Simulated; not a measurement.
# B4Os6Lu2, a composed functional: a self-consistent calculation at fixed positions

Program: an electronic-structure code (development build), plane waves with its own PAW datasets. The cell is a slab in vacuum. It was generated, and needn't be a real material.

## Input

Lengths are in Å, energies in eV and positions fractional. Keys for the starting density, mixing and convergence are left out.

```yaml
crystal:
  lattice:
    - [6.374545, 0.0, 0.0]
    - [2.489365, -5.014648, 0.0]
    - [0.0, 0.0, 12.725058]
  atoms:
    - { symbol: B, position: [0.659124, 0.669043, 0.015422] }
    - { symbol: B, position: [0.01499, 0.53966, 0.227207] }
    - { symbol: B, position: [0.475153, 0.235754, 0.094846] }
    - { symbol: B, position: [0.728875, 0.169713, 0.305928] }
    - { symbol: Os, position: [0.745667, 0.905215, 0.174239] }
    - { symbol: Os, position: [0.998947, 0.803998, 0.351991] }
    - { symbol: Os, position: [0.751165, 0.401162, 0.150533] }
    - { symbol: Os, position: [0.001399, 0.301355, 0.367807] }
    - { symbol: Os, position: [0.047848, 0.448366, 0.072326] }
    - { symbol: Os, position: [0.410159, 0.285357, 0.254878] }
    - { symbol: Lu, position: [0.228963, 0.900126, 0.170691] }
    - { symbol: Lu, position: [0.497459, 0.804519, 0.366663] }
kpoints:
  mp_grid: { grid: [3, 4, 1], shift: [0.5, 0.0, 0.0] }
magnetization:
  spin_polarized: false
scf:
  occupations: { method: gaussian, width: 0.0235 }
  lower_state_search: "off"
hamiltonian:
  pseudopotentials: { kind: paw }
  xc: { exchange: r2scan, correlation: pbesol }
basis:
  ecutwfc: 500
```

## Result

- Free energy: -98590.4900 eV per cell, -8215.8742 eV per atom (its zero depends on the PAW datasets)
- Energy extrapolated to zero smearing: -98590.4887 eV per cell
- Valence electrons: 158
- k-points at the start of the run: 7
- Spin: not polarised

Electrons near each atom are the smooth valence density's integral over a sphere (radii in Å: B 1.15, Os 1.40, Lu 1.40). The spheres may overlap, only waves up to 11 Å⁻¹ are summed, and the values aren't ionic charges.

| Atom | Electrons |
|---|---|
| B 1 | 2.38 |
| B 2 | 3.42 |
| B 3 | 2.81 |
| B 4 | 3.33 |
| Os 5 | 15.26 |
| Os 6 | 14.93 |
| Os 7 | 15.16 |
| Os 8 | 14.67 |
| Os 9 | 15.16 |
| Os 10 | 15.32 |
| Lu 11 | 22.84 |
| Lu 12 | 22.77 |

Long-wave Fourier components of the smooth valence density, as its integral over the cell times exp(-iG·r), in electrons:

| h k l | d, Å | Re | Im |
|---|---|---|---|
| 0 0 1 | 12.725 | 9.92 | -119 |
| 0 0 2 | 6.362 | -38.9 | -5.78 |
| 1 0 0 | 5.710 | 7.69 | -2.50 |
| 1 0 1 | 5.209 | 3.94 | -0.05 |
| 1 0 -1 | 5.209 | 11.1 | 2.92 |
| 1 1 0 | 5.039 | -11.4 | -21.2 |
| 0 1 0 | 5.015 | 7.87 | 13.5 |
| 1 1 1 | 4.685 | -12.8 | 7.60 |
| 1 1 -1 | 4.685 | 10.9 | 1.10 |
| 0 1 1 | 4.665 | 0.52 | -22.0 |
| 0 1 -1 | 4.665 | -19.7 | 2.78 |
| 1 0 2 | 4.250 | 10.8 | -2.44 |
| 1 0 -2 | 4.250 | 9.13 | 11.9 |
| 0 0 3 | 4.242 | -0.18 | -22.7 |

This state isn't known to be the ground state.
